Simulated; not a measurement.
# Ba2CaWO6, PBE: a self-consistent calculation at fixed positions

Program: an electronic-structure code (development build), plane waves with its own PAW datasets. The cell is disordered. It was generated, and needn't be a real material.

## Input

Lengths are in Å, energies in eV and positions fractional. Keys for the starting density, mixing and convergence are left out.

```yaml
crystal:
  lattice:
    - [5.118816, -0.601243, -0.453743]
    - [0.083762, 5.470714, -1.202109]
    - [-0.600829, -0.472537, 5.515323]
  atoms:
    - { symbol: Ba, position: [0.981046, 0.917947, 0.146107] }
    - { symbol: Ba, position: [0.154732, 0.410543, 0.74544] }
    - { symbol: Ca, position: [0.567245, 0.178243, 0.436701] }
    - { symbol: W, position: [0.730971, 0.734932, 0.556176] }
    - { symbol: O, position: [0.495551, 0.83427, 0.861942] }
    - { symbol: O, position: [0.292222, 0.715112, 0.424326] }
    - { symbol: O, position: [0.481926, 0.450044, 0.198841] }
    - { symbol: O, position: [0.044026, 0.377097, 0.160794] }
    - { symbol: O, position: [0.438473, 0.783364, 0.128363] }
    - { symbol: O, position: [0.190954, 0.914913, 0.740429] }
kpoints:
  mp_grid: { grid: [4, 4, 4], shift: [0.5, 0.0, 0.0] }
magnetization:
  spin_polarized: false
scf:
  occupations: { method: fermi_dirac }
  lower_state_search: "off"
hamiltonian:
  pseudopotentials: { kind: paw }
  xc: pbe
basis:
  ecutwfc: 420
```

## Result

- Free energy: -27492.0847 eV per cell, -2749.2085 eV per atom (its zero depends on the PAW datasets)
- Energy extrapolated to zero smearing: -27491.9699 eV per cell
- Valence electrons: 80
- k-points at the start of the run: 32
- Spin: not polarised

Electrons near each atom are the smooth valence density's integral over a sphere (radii in Å: Ba 1.40, Ca 1.40, W 1.40, O 0.95). The spheres may overlap, only waves up to 11 Å⁻¹ are summed, and the values aren't ionic charges.

| Atom | Electrons |
|---|---|
| Ba 1 | 7.57 |
| Ba 2 | 7.50 |
| Ca 3 | 8.70 |
| W 4 | 12.22 |
| O 5 | 5.53 |
| O 6 | 5.43 |
| O 7 | 5.48 |
| O 8 | 5.46 |
| O 9 | 5.55 |
| O 10 | 5.48 |

Long-wave Fourier components of the smooth valence density, as the integral over the cell of the density times exp(-iG·r), in electrons:

| h k l | d, Å | Re | Im |
|---|---|---|---|
| 0 1 0 | 5.294 | 0.72 | 16.2 |
| 0 0 1 | 5.189 | -6.75 | -4.68 |
| 1 0 0 | 5.033 | -8.03 | -5.16 |
| 0 1 -1 | 4.487 | 6.21 | -6.04 |
| 1 0 -1 | 4.085 | 3.51 | -12.3 |
| 1 -1 0 | 3.941 | 0.37 | 8.17 |
| 1 1 -1 | 3.467 | -2.05 | 2.15 |
| 1 1 0 | 3.412 | -1.66 | -3.63 |
| 1 0 1 | 3.274 | 5.69 | -3.96 |
| 1 -1 1 | 3.243 | 0.73 | 8.01 |
| 0 1 1 | 3.228 | -5.44 | 3.24 |
| 1 -1 -1 | 3.043 | -1.87 | 6.79 |
| 0 2 -1 | 2.736 | 11.3 | 13.1 |
| 0 1 -2 | 2.693 | -0.05 | -0.55 |

This state isn't known to be the ground state.
